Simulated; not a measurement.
# NSiCH7, a composed functional: a self-consistent calculation at fixed positions

Program: an electronic-structure code (development build), plane waves with its own PAW datasets. The system is an isolated atom, molecule or cluster in a periodic box.

## Input

Lengths are in Å, energies in eV and positions fractional. Keys for the starting density, mixing and convergence are left out.

```yaml
crystal:
  lattice:
    - [10.504479, 0.0, 0.0]
    - [0.0, 10.38444, 0.0]
    - [0.0, 0.0, 11.344729]
  atoms:
    - { symbol: "N", position: [0.578203667, 0.422188303, 0.611267568] }
    - { symbol: Si, position: [0.47899417, 0.520394948, 0.528429102] }
    - { symbol: C, position: [0.538646745, 0.525579951, 0.377596806] }
    - { symbol: H, position: [0.519269997, 0.355897993, 0.674227445] }
    - { symbol: H, position: [0.633946259, 0.360686316, 0.562326446] }
    - { symbol: H, position: [0.47825429, 0.644102007, 0.569997258] }
    - { symbol: H, position: [0.351831009, 0.468710466, 0.522573686] }
    - { symbol: H, position: [0.506067505, 0.4410731, 0.325772555] }
    - { symbol: H, position: [0.525182575, 0.618815711, 0.333144573] }
    - { symbol: H, position: [0.648168991, 0.509099663, 0.371164122] }
kpoints:
  mp_grid: { grid: [1, 1, 1], shift: [0.0, 0.0, 0.0] }
magnetization:
  spin_polarized: false
scf:
  occupations: { method: fermi_dirac }
  lower_state_search: "off"
hamiltonian:
  pseudopotentials: { kind: paw }
  xc: { exchange: pbe, correlation: vwn5 }
basis:
  ecutwfc: 420
```

## Result

- Free energy: -1414.4796 eV per cell, -141.4480 eV per atom (its zero depends on the PAW datasets)
- Energy extrapolated to zero smearing: -1414.4796 eV per cell
- Valence electrons: 20
- k-points at the start of the run: 1
- Spin: not polarised

Electrons near each atom are the smooth valence density's integral over a sphere (radii in Å: N 1.02, Si 1.40, C 1.06, H 0.66). The spheres may overlap, only waves up to 11 Å⁻¹ are summed, and the values aren't ionic charges.

| Atom | Electrons |
|---|---|
| N 1 | 5.25 |
| Si 2 | 4.79 |
| C 3 | 4.47 |
| H 4 | 0.74 |
| H 5 | 0.94 |
| H 6 | 0.83 |
| H 7 | 0.78 |
| H 8 | 0.85 |
| H 9 | 0.86 |
| H 10 | 0.79 |

Long-wave Fourier components of the smooth valence density, as its integral over the cell times exp(-iG·r), in electrons:

| h k l | d, Å | Re | Im |
|---|---|---|---|
| 0 0 1 | 11.345 | -14.9 | 0.54 |
| 1 0 0 | 10.505 | -17.1 | 3.64 |
| 0 1 0 | 10.384 | -17.0 | -1.66 |
| 1 0 1 | 7.708 | 12.3 | -2.54 |
| 1 0 -1 | 7.708 | 13.0 | -2.03 |
| 0 1 1 | 7.660 | 15.3 | 1.25 |
| 0 1 -1 | 7.660 | 10.0 | 0.96 |
| 1 1 0 | 7.385 | 15.9 | -1.91 |
| 1 -1 0 | 7.385 | 13.2 | -4.15 |
| 1 1 1 | 6.189 | -13.9 | 2.04 |
| 1 1 -1 | 6.189 | -9.68 | 0.33 |
| 1 -1 1 | 6.189 | -7.34 | 1.05 |
| 1 -1 -1 | 6.189 | -12.0 | 4.01 |
| 0 0 2 | 5.672 | 4.02 | -1.93 |

This state isn't known to be the ground state.
